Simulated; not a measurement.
# SeF, PBE: a self-consistent calculation at fixed positions

Program: an electronic-structure code (development build), plane waves with its own PAW datasets. The system is an isolated atom, molecule or cluster in a periodic box.

## Input

Lengths are in Å, energies in eV and positions fractional. Keys for the starting density, mixing and convergence are left out.

```yaml
crystal:
  lattice:
    - [9.768412, 0.0, 0.0]
    - [0.0, 9.114691, 0.0]
    - [0.0, 0.0, 6.957083]
  atoms:
    - { symbol: Se, position: [0.796567, 0.071245, 0.266245] }
    - { symbol: F, position: [0.981158, 0.935972, 0.179739] }
kpoints:
  mp_grid: { grid: [1, 1, 1], shift: [0.0, 0.0, 0.0] }
magnetization:
  spin_polarized: false
scf:
  occupations: { method: fermi_dirac }
  lower_state_search: "off"
hamiltonian:
  pseudopotentials: { kind: paw }
  xc: pbe
basis:
  ecutwfc: 420
```

## Result

- Free energy: -6273.3845 eV per cell, -3136.6922 eV per atom (its zero depends on the PAW datasets)
- Energy extrapolated to zero smearing: -6273.2719 eV per cell
- Valence electrons: 23
- k-points at the start of the run: 1
- Spin: not polarised

Electrons near each atom are the smooth valence density's integral over a sphere (radii in Å: Se 1.40, F 0.96). The spheres may overlap, only waves up to 11 Å⁻¹ are summed, and the values aren't ionic charges.

| Atom | Electrons |
|---|---|
| Se 1 | 14.36 |
| F 2 | 6.45 |

Long-wave Fourier components of the smooth valence density, as its integral over the cell times exp(-iG·r), in electrons:

| h k l | d, Å | Re | Im |
|---|---|---|---|
| 1 0 0 | 9.768 | 11.4 | 15.3 |
| 0 1 0 | 9.115 | 20.0 | -3.71 |
| 0 0 1 | 6.957 | 1.47 | -20.5 |
| 1 1 0 | 6.664 | 15.5 | 13.9 |
| 1 -1 0 | 6.664 | 4.34 | 12.4 |
| 1 0 1 | 5.667 | 16.3 | -10.9 |
| 1 0 -1 | 5.667 | -11.6 | 8.96 |
| 0 1 1 | 5.530 | -2.25 | -16.2 |
| 0 1 -1 | 5.530 | 4.91 | 19.5 |
| 2 0 0 | 4.884 | -4.90 | 8.95 |
| 1 1 1 | 4.812 | 14.1 | -13.5 |
| 1 1 -1 | 4.812 | -11.1 | 14.3 |
| 1 -1 1 | 4.812 | 14.3 | -5.66 |
| 1 -1 -1 | 4.812 | -8.68 | 1.43 |

This state isn't known to be the ground state.
